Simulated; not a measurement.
# ClLuLi4Bi2, r2SCAN: a self-consistent calculation at fixed positions

Program: an electronic-structure code (development build), plane waves with its own PAW datasets. The cell is a known structure type with other elements put in, at an estimated volume. It was generated, and needn't be a real material.

## Input

Lengths are in Å, energies in eV and positions fractional. Keys for the starting density, mixing and convergence are left out.

```yaml
crystal:
  lattice:
    - [3.976221, 0.0, 0.0]
    - [0.0, 3.976221, 0.0]
    - [0.0, 0.0, 9.210455]
  atoms:
    - { symbol: Cl, position: [0.0, 0.0, 0.5] }
    - { symbol: Lu, position: [0.0, 0.0, 0.0] }
    - { symbol: Li, position: [0.5, 0.0, 0.848] }
    - { symbol: Li, position: [0.0, 0.5, 0.848] }
    - { symbol: Li, position: [0.5, 0.0, 0.152] }
    - { symbol: Li, position: [0.0, 0.5, 0.152] }
    - { symbol: Bi, position: [0.5, 0.5, 0.7193] }
    - { symbol: Bi, position: [0.5, 0.5, 0.2807] }
kpoints:
  mp_grid: { grid: [5, 5, 2], shift: [0.0, 0.0, 0.0] }
magnetization:
  spin_polarized: false
scf:
  occupations: { method: fermi_dirac }
  lower_state_search: "off"
hamiltonian:
  pseudopotentials: { kind: paw }
  xc: r2scan
basis:
  ecutwfc: 500
```

## Result

- Free energy: -41462.4704 eV per cell, -5182.8088 eV per atom (its zero depends on the PAW datasets)
- Energy extrapolated to zero smearing: -41462.3621 eV per cell
- Valence electrons: 74
- k-points at the start of the run: 12
- Spin: not polarised

Electrons near each atom are the smooth valence density's integral over a sphere (radii in Å: Cl 1.28, Lu 1.40, Li 1.40, Bi 1.40). The spheres may overlap, only waves up to 11 Å⁻¹ are summed, and the values aren't ionic charges.

| Atom | Electrons |
|---|---|
| Cl 1 | 6.13 |
| Lu 2 | 23.14 |
| Li 3 | 3.71 |
| Li 4 | 3.71 |
| Li 5 | 3.71 |
| Li 6 | 3.71 |
| Bi 7 | 12.99 |
| Bi 8 | 12.99 |

Long-wave Fourier components of the smooth valence density, as its integral over the cell times exp(-iG·r), in electrons:

| h k l | d, Å | Re | Im |
|---|---|---|---|
| 0 0 1 | 9.210 | 18.3 | 0.00 |
| 0 0 2 | 4.605 | 2.35 | 0.00 |
| 0 1 0 | 3.976 | 4.19 | 0.00 |
| 1 0 0 | 3.976 | 4.19 | 0.00 |
| 0 1 1 | 3.651 | 17.9 | 0.00 |
| 0 1 -1 | 3.651 | 17.9 | 0.00 |
| 1 0 1 | 3.651 | 17.9 | 0.00 |
| 1 0 -1 | 3.651 | 17.9 | 0.00 |
| 0 0 3 | 3.070 | 15.2 | 0.00 |
| 0 1 2 | 3.010 | 35.4 | 0.00 |
| 0 1 -2 | 3.010 | 35.4 | 0.00 |
| 1 0 2 | 3.010 | 35.4 | 0.00 |
| 1 0 -2 | 3.010 | 35.4 | 0.00 |
| 1 1 0 | 2.812 | 27.1 | 0.00 |

This state isn't known to be the ground state.
